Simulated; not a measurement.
# RbMnO4, PBE with spin-orbit coupling: a self-consistent calculation at fixed positions

Program: an electronic-structure code (development build), plane waves with its own PAW datasets. The cell is a known structure type with other elements put in, at an estimated volume. It was generated, and needn't be a real material.

## Input

Lengths are in Å, energies in eV and positions fractional. Keys for the starting density, mixing and convergence are left out.

```yaml
crystal:
  lattice:
    - [3.53625736, 0.0, 0.0]
    - [0.0, 3.53625736, 0.0]
    - [0.0, 0.0, 6.09522491]
  atoms:
    - { symbol: Rb, position: [0.5, 0.5, 0.5] }
    - { symbol: Mn, position: [0.0, 0.0, 0.0], spin: 4.5, spin_axis: [0.0, 0.0, 1.0] }
    - { symbol: O, position: [0.5, 0.0, 0.0] }
    - { symbol: O, position: [0.0, 0.5, 0.0] }
    - { symbol: O, position: [0.0, 0.0, 0.277] }
    - { symbol: O, position: [0.0, 0.0, 0.723] }
kpoints:
  mp_grid: { grid: [5, 5, 3], shift: [0.5, 0.5, 0.0] }
magnetization:
  noncollinear: true
  spin_orbit: true
scf:
  occupations: { method: fermi_dirac }
hamiltonian:
  pseudopotentials: { kind: paw_fr }
  xc: pbe
basis:
  ecutwfc: 420
```

## Result

- Free energy: -9432.1270 eV per cell, -1572.0212 eV per atom (its zero depends on the PAW datasets)
- Energy extrapolated to zero smearing: -9432.0686 eV per cell
- Valence electrons: 48
- k-points at the start of the run: 12
- Spin: spinor wavefunctions, with every site's spin moment under 0.01 μB

Electrons near each atom are the smooth valence density's integral over a sphere (radii in Å: Rb 1.40, Mn 1.40, O 0.95). The spheres may overlap, only waves up to 11 Å⁻¹ are summed, and the values aren't ionic charges.

| Atom | Electrons |
|---|---|
| Rb 1 | 7.50 |
| Mn 2 | 18.05 |
| O 3 | 5.69 |
| O 4 | 5.69 |
| O 5 | 5.61 |
| O 6 | 5.61 |

Long-wave Fourier components of the smooth valence density, as its integral over the cell times exp(-iG·r), in electrons:

| h k l | d, Å | Re | Im |
|---|---|---|---|
| 0 0 1 | 6.095 | 15.4 | 0.00 |
| 0 1 0 | 3.536 | 15.8 | 0.00 |
| 1 0 0 | 3.536 | 15.8 | 0.00 |
| 0 1 1 | 3.059 | 13.0 | 0.00 |
| 0 1 -1 | 3.059 | 13.0 | 0.00 |
| 1 0 1 | 3.059 | 13.0 | 0.00 |
| 1 0 -1 | 3.059 | 13.0 | 0.00 |
| 0 0 2 | 3.048 | 14.9 | 0.00 |
| 1 1 0 | 2.501 | 12.1 | 0.00 |
| 1 -1 0 | 2.501 | 12.1 | 0.00 |
| 1 1 1 | 2.313 | -2.65 | 0.00 |
| 1 1 -1 | 2.313 | -2.65 | 0.00 |
| 1 -1 1 | 2.313 | -2.65 | 0.00 |
| 1 -1 -1 | 2.313 | -2.65 | 0.00 |

This state isn't known to be the ground state.
